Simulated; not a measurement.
# Cu3As2O8, r2SCAN: a self-consistent calculation at fixed positions

Program: an electronic-structure code (development build), plane waves with its own PAW datasets. The cell is a known structure type with other elements put in, at an estimated volume. It was generated, and needn't be a real material.

## Input

Lengths are in Å, energies in eV and positions fractional. Keys for the starting density, mixing and convergence are left out.

```yaml
crystal:
  lattice:
    - [5.003035, 0.0, 0.0]
    - [1.993418, 5.072861, 0.0]
    - [0.333977, 1.943804, 6.061215]
  atoms:
    - { symbol: Cu, position: [0.0, 0.0, 0.0] }
    - { symbol: Cu, position: [0.29117, 0.24661, 0.30896] }
    - { symbol: Cu, position: [0.70883, 0.75339, 0.69104] }
    - { symbol: As, position: [0.34286, 0.35759, 0.74501] }
    - { symbol: As, position: [0.65714, 0.64241, 0.25499] }
    - { symbol: O, position: [0.8464, 0.3443, 0.3389] }
    - { symbol: O, position: [0.1536, 0.6557, 0.6611] }
    - { symbol: O, position: [0.3324, 0.6515, 0.1695] }
    - { symbol: O, position: [0.6676, 0.3485, 0.8305] }
    - { symbol: O, position: [0.2303, 0.2274, 0.0049] }
    - { symbol: O, position: [0.7697, 0.7726, 0.9951] }
    - { symbol: O, position: [0.3786, 0.1498, 0.6334] }
    - { symbol: O, position: [0.6214, 0.8502, 0.3666] }
kpoints:
  mp_grid: { grid: [4, 4, 3], shift: [0.0, 0.0, 0.5] }
magnetization:
  spin_polarized: false
scf:
  occupations: { method: fermi_dirac }
  lower_state_search: "off"
hamiltonian:
  pseudopotentials: { kind: paw }
  xc: r2scan
basis:
  ecutwfc: 500
```

## Result

- Free energy: -34158.6701 eV per cell, -2627.5900 eV per atom (its zero depends on the PAW datasets)
- Energy extrapolated to zero smearing: -34158.5627 eV per cell
- Valence electrons: 135
- k-points at the start of the run: 26
- Spin: not polarised

Electrons near each atom are the smooth valence density's integral over a sphere (radii in Å: Cu 1.40, As 1.40, O 0.95). The spheres may overlap, only waves up to 11 Å⁻¹ are summed, and the values aren't ionic charges.

| Atom | Electrons |
|---|---|
| Cu 1 | 18.55 |
| Cu 2 | 18.50 |
| Cu 3 | 18.50 |
| As 4 | 18.56 |
| As 5 | 18.56 |
| O 6 | 6.06 |
| O 7 | 6.06 |
| O 8 | 5.76 |
| O 9 | 5.76 |
| O 10 | 5.79 |
| O 11 | 5.79 |
| O 12 | 6.17 |
| O 13 | 6.17 |

Long-wave Fourier components of the smooth valence density, as its integral over the cell times exp(-iG·r), in electrons:

| h k l | d, Å | Re | Im |
|---|---|---|---|
| 0 0 1 | 6.061 | 7.25 | 0.00 |
| 0 1 0 | 4.830 | -2.32 | 0.00 |
| 1 0 0 | 4.646 | -10.8 | 0.00 |
| 0 1 1 | 4.508 | 8.02 | 0.00 |
| 1 1 0 | 4.210 | -28.5 | 0.00 |
| 1 1 1 | 3.850 | 4.01 | 0.00 |
| 1 0 -1 | 3.811 | 25.2 | 0.00 |
| 1 0 1 | 3.576 | 13.5 | 0.00 |
| 0 1 -1 | 3.316 | 19.3 | 0.00 |
| 1 1 -1 | 3.165 | 45.7 | 0.00 |
| 0 0 2 | 3.031 | -27.3 | 0.00 |
| 0 1 2 | 3.015 | 55.7 | 0.00 |
| 1 -1 0 | 2.864 | 57.5 | 0.00 |
| 1 -1 -1 | 2.844 | 9.99 | 0.00 |

This state isn't known to be the ground state.
